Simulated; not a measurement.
# Pb2Pd4Pr4, PBE: a self-consistent calculation at fixed positions

Program: an electronic-structure code (development build), plane waves with its own PAW datasets. The cell is strained, with displaced atoms. It was generated, and needn't be a real material.

## Input

Lengths are in Å, energies in eV and positions fractional. Keys for the starting density, mixing and convergence are left out.

```yaml
crystal:
  lattice:
    - [8.003861, 0.004508, -0.190636]
    - [0.004508, 8.013272, 0.036702]
    - [-0.092836, 0.017873, 3.865235]
  atoms:
    - { symbol: Pb, position: [0.002996, 0.000974, 0.955902] }
    - { symbol: Pb, position: [0.496894, 0.496259, 0.976164] }
    - { symbol: Pd, position: [0.382136, 0.901245, 0.971513] }
    - { symbol: Pd, position: [0.115947, 0.380868, 0.98445] }
    - { symbol: Pd, position: [0.620054, 0.127934, 0.988076] }
    - { symbol: Pd, position: [0.889832, 0.584189, 0.005356] }
    - { symbol: Pr, position: [0.192564, 0.674597, 0.455597] }
    - { symbol: Pr, position: [0.309303, 0.185163, 0.464864] }
    - { symbol: Pr, position: [0.830632, 0.320484, 0.578236] }
    - { symbol: Pr, position: [0.69909, 0.817129, 0.488959] }
kpoints:
  mp_grid: { grid: [3, 3, 5], shift: [0.0, 0.5, 0.0] }
magnetization:
  spin_polarized: true
scf:
  occupations: { method: fermi_dirac, width: 0.1342 }
hamiltonian:
  pseudopotentials: { kind: paw }
  xc: pbe
basis:
  ecutwfc: 420
```

## Result

- Free energy: -79449.6416 eV per cell, -7944.9642 eV per atom (its zero depends on the PAW datasets)
- Energy extrapolated to zero smearing: -79448.9274 eV per cell
- Valence electrons: 152
- k-points at the start of the run: 23
- Spin: collinear
- Total spin moment of the cell: about 8.9 μB

Electrons near each atom are the smooth valence density's integral over a sphere (radii in Å: Pb 1.40, Pd 1.40, Pr 1.40). The spheres may overlap, only waves up to 11 Å⁻¹ are summed, and the values aren't ionic charges. The spin moments are the program's own, from other spheres that don't overlap.

| Atom | Electrons | Spin moment, μB |
|---|---|---|
| Pb 1 | 12.10 | -0.01 |
| Pb 2 | 12.07 | -0.01 |
| Pd 3 | 17.30 | -0.04 |
| Pd 4 | 17.48 | -0.04 |
| Pd 5 | 17.30 | -0.04 |
| Pd 6 | 17.44 | -0.04 |
| Pr 7 | 10.44 | 2.13 |
| Pr 8 | 10.47 | 2.05 |
| Pr 9 | 10.55 | 1.99 |
| Pr 10 | 10.40 | 2.17 |

Long-wave Fourier components of the smooth valence density, as its integral over the cell times exp(-iG·r), in electrons:

| h k l | d, Å | Re | Im |
|---|---|---|---|
| 0 1 0 | 8.013 | -2.38 | -5.92 |
| 1 0 0 | 7.997 | 2.64 | -1.27 |
| 1 1 0 | 5.665 | -19.3 | -2.41 |
| 1 -1 0 | 5.656 | -20.9 | -0.51 |
| 0 2 0 | 4.006 | 11.1 | 1.20 |
| 2 0 0 | 3.998 | 3.55 | 1.96 |
| 0 0 1 | 3.862 | 44.3 | 7.67 |
| 1 2 0 | 3.584 | 16.3 | 1.63 |
| 1 -2 0 | 3.580 | -11.2 | -1.74 |
| 2 1 0 | 3.580 | -17.0 | -2.65 |
| 2 -1 0 | 3.576 | 12.9 | 0.69 |
| 1 0 -1 | 3.545 | 3.36 | -0.66 |
| 0 1 1 | 3.491 | 2.78 | -3.08 |
| 0 1 -1 | 3.466 | -5.45 | -6.63 |

This state isn't known to be the ground state. An open f shell has many self-consistent states, and a run often ends in a higher one.
